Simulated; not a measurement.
# K2Mg8Mn6, r2SCAN: a self-consistent calculation at fixed positions

Program: an electronic-structure code (development build), plane waves with its own PAW datasets. The cell is a slab in vacuum. It was generated, and needn't be a real material.

## Input

Lengths are in Å, energies in eV and positions fractional. Keys for the starting density, mixing and convergence are left out.

```yaml
crystal:
  lattice:
    - [7.297181, 0.0, 0.0]
    - [1.23117, -4.025724, 0.0]
    - [0.0, 0.0, 27.48311349]
  atoms:
    - { symbol: K, position: [0.341028, 0.809804, 0.47386816] }
    - { symbol: K, position: [0.645661, 0.160715, 0.69071918] }
    - { symbol: Mg, position: [0.631663, 0.17845, 0.55815809] }
    - { symbol: Mg, position: [0.356519, 0.809229, 0.34258803] }
    - { symbol: Mg, position: [0.356017, 0.821259, 0.60587295] }
    - { symbol: Mg, position: [0.635793, 0.177904, 0.39062415] }
    - { symbol: Mg, position: [0.92396, 0.523482, 0.52421081] }
    - { symbol: Mg, position: [0.077521, 0.450754, 0.30928083] }
    - { symbol: Mg, position: [0.065806, 0.464412, 0.63692487] }
    - { symbol: Mg, position: [0.923083, 0.527631, 0.42090587] }
    - { symbol: Mn, position: [0.270548, 0.370146, 0.55985952] }
    - { symbol: Mn, position: [0.723289, 0.636403, 0.34201953] }
    - { symbol: Mn, position: [0.717554, 0.632643, 0.6073125] }
    - { symbol: Mn, position: [0.271853, 0.372414, 0.38850306] }
    - { symbol: Mn, position: [0.818901, 0.079498, 0.4737112] }
    - { symbol: Mn, position: [0.166764, 0.887241, 0.68978388] }
kpoints:
  mp_grid: { grid: [3, 5, 1], shift: [0.5, 0.5, 0.0] }
magnetization:
  spin_polarized: false
scf:
  occupations: { method: fermi_dirac }
  lower_state_search: "off"
hamiltonian:
  pseudopotentials: { kind: paw }
  xc: r2scan
efield:
  axis: 3
  dipole_correction: true
basis:
  ecutwfc: 500
```

## Result

- Free energy: -41888.8012 eV per cell, -2618.0501 eV per atom (its zero depends on the PAW datasets)
- Energy extrapolated to zero smearing: -41888.2263 eV per cell
- Valence electrons: 188
- k-points at the start of the run: 8
- Spin: not polarised

Electrons near each atom are the smooth valence density's integral over a sphere (radii in Å: K 1.40, Mg 1.40, Mn 1.40). The spheres may overlap, only waves up to 11 Å⁻¹ are summed, and the values aren't ionic charges.

| Atom | Electrons |
|---|---|
| K 1 | 7.91 |
| K 2 | 7.86 |
| Mg 3 | 9.20 |
| Mg 4 | 9.13 |
| Mg 5 | 9.24 |
| Mg 6 | 9.20 |
| Mg 7 | 9.13 |
| Mg 8 | 8.91 |
| Mg 9 | 9.14 |
| Mg 10 | 9.15 |
| Mn 11 | 14.33 |
| Mn 12 | 14.23 |
| Mn 13 | 14.30 |
| Mn 14 | 14.34 |
| Mn 15 | 14.28 |
| Mn 16 | 14.01 |

Long-wave Fourier components of the smooth valence density, as its integral over the cell times exp(-iG·r), in electrons:

| h k l | d, Å | Re | Im |
|---|---|---|---|
| 0 0 1 | 27.483 | -136 | 1.05 |
| 0 0 2 | 13.742 | 29.3 | -0.11 |
| 0 0 3 | 9.161 | 42.9 | 1.80 |
| 1 0 0 | 6.978 | 4.12 | -0.24 |
| 0 0 4 | 6.871 | -42.0 | -10.3 |
| 1 0 1 | 6.763 | 4.94 | -2.82 |
| 1 0 -1 | 6.763 | -7.71 | -6.28 |
| 1 0 2 | 6.222 | -8.05 | 11.5 |
| 1 0 -2 | 6.222 | 5.59 | 13.5 |
| 1 0 3 | 5.551 | -1.92 | -17.8 |
| 1 0 -3 | 5.551 | -6.97 | -8.33 |
| 0 0 5 | 5.497 | 5.81 | 19.0 |
| 1 0 4 | 4.896 | 15.6 | 20.0 |
| 1 0 -4 | 4.896 | 16.1 | -8.66 |

This state isn't known to be the ground state.
